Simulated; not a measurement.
# F6Cs2Bi, PBEsol: a self-consistent calculation at fixed positions

Program: an electronic-structure code (development build), plane waves with its own PAW datasets. The cell is a known structure type with other elements put in, then strained and with its atoms displaced. It was generated, and needn't be a real material.

## Input

Lengths are in Å, energies in eV and positions fractional. Keys for the starting density, mixing and convergence are left out.

```yaml
crystal:
  lattice:
    - [-3.202131, 3.228499, 4.574189]
    - [3.228241, -3.356111, 4.682961]
    - [3.219508, 3.373488, -4.664486]
  atoms:
    - { symbol: F, position: [0.192455, 0.204178, 0.012774] }
    - { symbol: F, position: [0.812087, 0.795686, 0.017829] }
    - { symbol: F, position: [0.207672, 0.165572, 0.386989] }
    - { symbol: F, position: [0.224149, 0.775746, 0.995434] }
    - { symbol: F, position: [0.796297, 0.788311, 0.572963] }
    - { symbol: F, position: [0.816002, 0.218719, 0.011107] }
    - { symbol: Cs, position: [0.758513, 0.251754, 0.517827] }
    - { symbol: Cs, position: [0.264578, 0.757862, 0.523727] }
    - { symbol: Bi, position: [0.000511, 0.008086, 0.004228] }
kpoints:
  mp_grid: { grid: [4, 4, 4], shift: [0.5, 0.0, 0.5] }
magnetization:
  spin_polarized: false
scf:
  occupations: { method: methfessel_paxton, width: 0.0445 }
  lower_state_search: "off"
hamiltonian:
  pseudopotentials: { kind: paw }
  xc: pbesol
basis:
  ecutwfc: 420
```

## Result

- Free energy: -28216.2902 eV per cell, -3135.1434 eV per atom (its zero depends on the PAW datasets)
- Energy extrapolated to zero smearing: -28216.2896 eV per cell
- Valence electrons: 75
- k-points at the start of the run: 32
- Spin: not polarised

Electrons near each atom are the smooth valence density's integral over a sphere (radii in Å: F 0.96, Cs 1.40, Bi 1.40). The spheres may overlap, only waves up to 11 Å⁻¹ are summed, and the values aren't ionic charges.

| Atom | Electrons |
|---|---|
| F 1 | 6.90 |
| F 2 | 6.76 |
| F 3 | 6.86 |
| F 4 | 6.70 |
| F 5 | 6.73 |
| F 6 | 6.84 |
| Cs 7 | 6.68 |
| Cs 8 | 6.68 |
| Bi 9 | 14.75 |

Long-wave Fourier components of the smooth valence density, as its integral over the cell times exp(-iG·r), in electrons:

| h k l | d, Å | Re | Im |
|---|---|---|---|
| 0 1 -1 | 5.445 | 20.7 | 0.30 |
| 1 0 0 | 5.305 | 23.4 | -0.56 |
| 0 1 0 | 5.305 | 22.7 | 0.39 |
| 1 0 -1 | 5.276 | 23.1 | -0.33 |
| 1 1 -1 | 4.627 | 15.4 | -2.45 |
| 0 0 1 | 4.625 | 15.1 | -1.68 |
| 1 -1 0 | 4.600 | 14.0 | 0.39 |
| 0 2 -1 | 3.301 | 6.55 | 0.23 |
| 1 -1 1 | 3.300 | 6.85 | -0.35 |
| 1 1 -2 | 3.296 | 7.96 | -0.12 |
| 1 1 0 | 3.247 | 8.73 | -3.41 |
| 2 0 -1 | 3.225 | 8.51 | 0.05 |
| 1 -1 -1 | 3.224 | 7.76 | 5.84 |
| 1 2 -2 | 2.825 | 2.17 | -1.90 |

This state isn't known to be the ground state.
